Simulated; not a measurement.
# Nb5Se8Bi, a composed functional: a self-consistent calculation at fixed positions

Program: an electronic-structure code (development build), plane waves with its own PAW datasets. The cell is a known structure type with other elements put in, at an estimated volume. It was generated, and needn't be a real material.

## Input

Lengths are in Å, energies in eV and positions fractional. Keys for the starting density, mixing and convergence are left out.

```yaml
crystal:
  lattice:
    - [0.0, 3.570864, 0.0]
    - [9.455741, -1.785432, 0.0]
    - [2.224062, 0.0, -8.90037]
  atoms:
    - { symbol: Nb, position: [0.5, 0.0, 0.5] }
    - { symbol: Se, position: [0.2583, 0.5166, 0.6582] }
    - { symbol: Se, position: [0.7417, 0.4834, 0.3418] }
    - { symbol: Se, position: [0.5849, 0.1698, 0.6849] }
    - { symbol: Se, position: [0.4151, 0.8302, 0.3151] }
    - { symbol: Nb, position: [0.149, 0.298, 0.5045] }
    - { symbol: Nb, position: [0.851, 0.702, 0.4955] }
    - { symbol: Bi, position: [0.0, 0.0, 0.0] }
    - { symbol: Se, position: [0.6595, 0.319, 0.9979] }
    - { symbol: Se, position: [0.3405, 0.681, 0.0021] }
    - { symbol: Nb, position: [0.79, 0.58, 0.8521] }
    - { symbol: Nb, position: [0.21, 0.42, 0.1479] }
    - { symbol: Se, position: [0.9278, 0.8556, 0.6822] }
    - { symbol: Se, position: [0.0722, 0.1444, 0.3178] }
kpoints:
  mp_grid: { grid: [5, 2, 2], shift: [0.5, 0.5, 0.5] }
magnetization:
  spin_polarized: false
scf:
  occupations: { method: fermi_dirac }
  lower_state_search: "off"
hamiltonian:
  pseudopotentials: { kind: paw }
  xc: { exchange: { rpbe: 0.32, b88: 0.68 }, correlation: lyp }
basis:
  ecutwfc: 420
```

## Result

- Free energy: -79065.2801 eV per cell, -5647.5200 eV per atom (its zero depends on the PAW datasets)
- Energy extrapolated to zero smearing: -79065.1105 eV per cell
- Valence electrons: 208
- k-points at the start of the run: 10
- Spin: not polarised

Electrons near each atom are the smooth valence density's integral over a sphere (radii in Å: Nb 1.40, Se 1.40, Bi 1.40). The spheres may overlap, only waves up to 11 Å⁻¹ are summed, and the values aren't ionic charges.

| Atom | Electrons |
|---|---|
| Nb 1 | 11.50 |
| Se 2 | 15.28 |
| Se 3 | 15.28 |
| Se 4 | 15.23 |
| Se 5 | 15.23 |
| Nb 6 | 11.45 |
| Nb 7 | 11.45 |
| Bi 8 | 12.61 |
| Se 9 | 15.23 |
| Se 10 | 15.23 |
| Nb 11 | 11.44 |
| Nb 12 | 11.44 |
| Se 13 | 15.31 |
| Se 14 | 15.31 |

Long-wave Fourier components of the smooth valence density, as its integral over the cell times exp(-iG·r), in electrons:

| h k l | d, Å | Re | Im |
|---|---|---|---|
| 0 1 0 | 9.174 | -11.9 | 0.00 |
| 0 0 1 | 8.900 | -18.5 | 0.00 |
| 0 1 1 | 7.339 | -21.0 | 0.00 |
| 0 1 -1 | 5.731 | -5.24 | 0.00 |
| 0 2 0 | 4.587 | 3.17 | 0.00 |
| 0 2 1 | 4.551 | 14.2 | 0.00 |
| 0 0 2 | 4.450 | 13.9 | 0.00 |
| 0 1 2 | 4.450 | -8.38 | 0.00 |
| 0 2 -1 | 3.726 | -13.2 | 0.00 |
| 0 1 -2 | 3.670 | 5.20 | 0.00 |
| 0 2 2 | 3.669 | 0.40 | 0.00 |
| 1 0 0 | 3.505 | 1.13 | 0.00 |
| 1 -1 0 | 3.505 | 1.13 | 0.00 |
| 1 0 1 | 3.314 | -15.3 | 0.00 |

This state isn't known to be the ground state.
